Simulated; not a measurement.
# Ti2Te6Fe2, a composed functional: a self-consistent calculation at fixed positions

Program: an electronic-structure code (development build), plane waves with its own PAW datasets. The cell is a known structure type with other elements put in, then strained and with its atoms displaced. It was generated, and needn't be a real material.

## Input

Lengths are in Å, energies in eV and positions fractional. Keys for the starting density, mixing and convergence are left out.

```yaml
crystal:
  lattice:
    - [7.360126, 0.035844, 0.015853]
    - [0.017542, 3.604394, 0.004572]
    - [-3.230063, -0.003956, 9.389969]
  atoms:
    - { symbol: Ti, position: [0.354792, 0.371156, 0.303891] }
    - { symbol: Ti, position: [0.667227, 0.827202, 0.700152] }
    - { symbol: Te, position: [0.960036, 0.394452, 0.195215] }
    - { symbol: Te, position: [0.092706, 0.905742, 0.823096] }
    - { symbol: Te, position: [0.487245, 0.878786, 0.173741] }
    - { symbol: Te, position: [0.513586, 0.399046, 0.864533] }
    - { symbol: Te, position: [0.683737, 0.366835, 0.491044] }
    - { symbol: Te, position: [0.264304, 0.865973, 0.520151] }
    - { symbol: Fe, position: [0.135109, 0.859096, 0.113084] }
    - { symbol: Fe, position: [0.869475, 0.397256, 0.92151] }
kpoints:
  mp_grid: { grid: [3, 5, 2], shift: [0.5, 0.0, 0.5] }
magnetization:
  spin_polarized: false
scf:
  occupations: { method: fermi_dirac }
  lower_state_search: "off"
hamiltonian:
  pseudopotentials: { kind: paw }
  xc: { exchange: { pbe: 0.16, b88: 0.84 }, correlation: vwn5 }
basis:
  ecutwfc: 420
```

## Result

- Free energy: -56432.3689 eV per cell, -5643.2369 eV per atom (its zero depends on the PAW datasets)
- Energy extrapolated to zero smearing: -56432.1853 eV per cell
- Valence electrons: 152
- k-points at the start of the run: 15
- Spin: not polarised

Electrons near each atom are the smooth valence density's integral over a sphere (radii in Å: Ti 1.40, Te 1.40, Fe 1.40). The spheres may overlap, only waves up to 11 Å⁻¹ are summed, and the values aren't ionic charges.

| Atom | Electrons |
|---|---|
| Ti 1 | 11.15 |
| Ti 2 | 10.80 |
| Te 3 | 14.29 |
| Te 4 | 14.07 |
| Te 5 | 14.36 |
| Te 6 | 14.20 |
| Te 7 | 14.31 |
| Te 8 | 14.11 |
| Fe 9 | 15.88 |
| Fe 10 | 15.60 |

Long-wave Fourier components of the smooth valence density, as its integral over the cell times exp(-iG·r), in electrons:

| h k l | d, Å | Re | Im |
|---|---|---|---|
| 0 0 1 | 9.397 | 16.6 | -4.33 |
| 1 0 0 | 6.965 | -1.65 | -4.85 |
| 1 0 -1 | 6.732 | 39.5 | 0.85 |
| 1 0 1 | 4.890 | 2.61 | -0.53 |
| 0 0 2 | 4.698 | -6.87 | 0.65 |
| 1 0 -2 | 4.654 | 9.96 | 8.66 |
| 2 0 -1 | 3.675 | 18.8 | 13.2 |
| 0 1 0 | 3.604 | -4.50 | 3.97 |
| 2 0 0 | 3.482 | 8.26 | -9.72 |
| 1 0 2 | 3.417 | -5.57 | 0.93 |
| 0 1 1 | 3.368 | -7.05 | 2.86 |
| 2 0 -2 | 3.366 | -13.5 | -3.13 |
| 0 1 -1 | 3.362 | 1.18 | -2.56 |
| 1 0 -3 | 3.281 | 2.40 | 11.4 |

This state isn't known to be the ground state.
